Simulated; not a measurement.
# Fe4Ho2, PBE: a self-consistent calculation at fixed positions

Program: an electronic-structure code (development build), plane waves with its own PAW datasets. The cell is disordered. It was generated, and needn't be a real material.

## Input

Lengths are in Å, energies in eV and positions fractional. Keys for the starting density, mixing and convergence are left out.

```yaml
crystal:
  lattice:
    - [5.507847, 0.292207, -0.923309]
    - [-1.199998, 4.467202, -0.608016]
    - [0.280521, -0.355802, 4.366224]
  atoms:
    - { symbol: Fe, position: [0.003612, 0.942904, 0.467297] }
    - { symbol: Fe, position: [0.545271, 0.852619, 0.038337] }
    - { symbol: Fe, position: [0.753317, 0.46068, 0.205483] }
    - { symbol: Fe, position: [0.950412, 0.061712, 0.995676] }
    - { symbol: Ho, position: [0.091484, 0.535113, 0.772359] }
    - { symbol: Ho, position: [0.503224, 0.19739, 0.610571] }
kpoints:
  mp_grid: { grid: [4, 4, 4], shift: [0.5, 0.5, 0.5] }
magnetization:
  spin_polarized: false
scf:
  occupations: { method: fermi_dirac }
  lower_state_search: "off"
hamiltonian:
  pseudopotentials: { kind: paw }
  xc: pbe
basis:
  ecutwfc: 420
```

## Result

- Free energy: -40551.7021 eV per cell, -6758.6170 eV per atom (its zero depends on the PAW datasets)
- Energy extrapolated to zero smearing: -40550.9954 eV per cell
- Valence electrons: 106
- k-points at the start of the run: 32
- Spin: not polarised

Electrons near each atom are the smooth valence density's integral over a sphere (radii in Å: Fe 1.40, Ho 1.40). The spheres may overlap, only waves up to 11 Å⁻¹ are summed, and the values aren't ionic charges.

| Atom | Electrons |
|---|---|
| Fe 1 | 15.89 |
| Fe 2 | 15.61 |
| Fe 3 | 15.72 |
| Fe 4 | 15.95 |
| Ho 5 | 19.24 |
| Ho 6 | 19.13 |

Long-wave Fourier components of the smooth valence density, as its integral over the cell times exp(-iG·r), in electrons:

| h k l | d, Å | Re | Im |
|---|---|---|---|
| 1 0 0 | 5.435 | 11.6 | 13.0 |
| 0 1 0 | 4.444 | 9.40 | -5.00 |
| 0 0 1 | 4.228 | 6.65 | 8.36 |
| 1 -1 0 | 3.865 | -6.29 | -6.19 |
| 1 0 -1 | 3.615 | -19.3 | 6.34 |
| 0 1 -1 | 3.533 | -8.07 | 14.7 |
| 1 1 0 | 3.131 | 1.93 | 7.77 |
| 1 0 1 | 3.115 | 20.3 | 12.1 |
| 1 -1 1 | 3.019 | -10.2 | 15.8 |
| 1 1 -1 | 2.908 | 23.3 | -8.46 |
| 0 1 1 | 2.742 | 3.83 | 6.57 |
| 2 0 0 | 2.717 | 35.6 | -11.6 |
| 1 -1 -1 | 2.711 | 0.99 | 40.0 |
| 2 -1 0 | 2.574 | 22.8 | 12.3 |

This state isn't known to be the ground state.
